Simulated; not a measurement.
# NNd, r2SCAN with spin-orbit coupling: a self-consistent calculation at fixed positions

Program: an electronic-structure code (development build), plane waves with its own PAW datasets. The cell matches entry 1538268 of the Crystallography Open Database, at 1.042 times its volume per atom.

## Input

Lengths are in Å, energies in eV and positions fractional. Keys for the starting density, mixing and convergence are left out.

```yaml
crystal:
  lattice:
    - [0.0, 2.585215, 2.585215]
    - [2.585215, 0.0, 2.585215]
    - [2.585215, 2.585215, 0.0]
  atoms:
    - { symbol: "N", position: [0.0, 0.0, 0.0] }
    - { symbol: Nd, position: [0.5, 0.5, 0.5], spin: 3, spin_axis: [0.70711, 0.70711, 0.0] }
kpoints:
  mp_grid: { grid: [6, 6, 6], shift: [0.0, 0.0, 0.0] }
magnetization:
  noncollinear: true
  spin_orbit: true
scf:
  occupations: { method: fermi_dirac }
hamiltonian:
  pseudopotentials: { kind: paw_fr }
  xc: r2scan
basis:
  ecutwfc: 500
```

## Result

- Free energy: -7717.3924 eV per cell, -3858.6962 eV per atom (its zero depends on the PAW datasets)
- Energy extrapolated to zero smearing: -7717.3891 eV per cell
- Valence electrons: 19
- k-points at the start of the run: 46
- Spin: spinor wavefunctions
- Total spin moment of the cell: about (2.1, 2.1, 0.0) μB

Electrons near each atom are the smooth valence density's integral over a sphere (radii in Å: N 1.02, Nd 1.40). The spheres may overlap, only waves up to 11 Å⁻¹ are summed, and the values aren't ionic charges. The spin moments are the program's own, under a smooth weight round each atom that overlaps its neighbours', so an atom can show some of a neighbour's spin and they needn't add up to the total.

| Atom | Electrons | Spin moment (x, y, z), μB |
|---|---|---|
| N 1 | 4.78 | -0.06, -0.06, 0.00 |
| Nd 2 | 11.51 | 2.01, 2.01, 0.00 |

Long-wave Fourier components of the smooth valence density, as its integral over the cell times exp(-iG·r), in electrons:

| h k l | d, Å | Re | Im |
|---|---|---|---|
| 0 0 1 | 2.985 | -2.99 | 0.00 |
| 0 1 0 | 2.985 | -2.99 | 0.00 |
| 1 0 0 | 2.985 | -2.99 | 0.00 |
| 1 1 1 | 2.985 | -2.99 | 0.00 |
| 0 1 1 | 2.585 | 8.41 | 0.00 |
| 1 0 1 | 2.585 | 8.41 | 0.00 |
| 1 1 0 | 2.585 | 8.41 | 0.00 |
| 0 1 -1 | 1.828 | 4.06 | 0.00 |
| 1 0 -1 | 1.828 | 4.06 | 0.00 |
| 1 1 2 | 1.828 | 4.06 | 0.00 |
| 1 2 1 | 1.828 | 4.06 | 0.00 |
| 1 -1 0 | 1.828 | 4.06 | 0.00 |
| 2 1 1 | 1.828 | 4.06 | 0.00 |
| 0 1 2 | 1.559 | -0.22 | 0.00 |

This state isn't known to be the ground state. An open f shell has many self-consistent states, and a run often ends in a higher one.
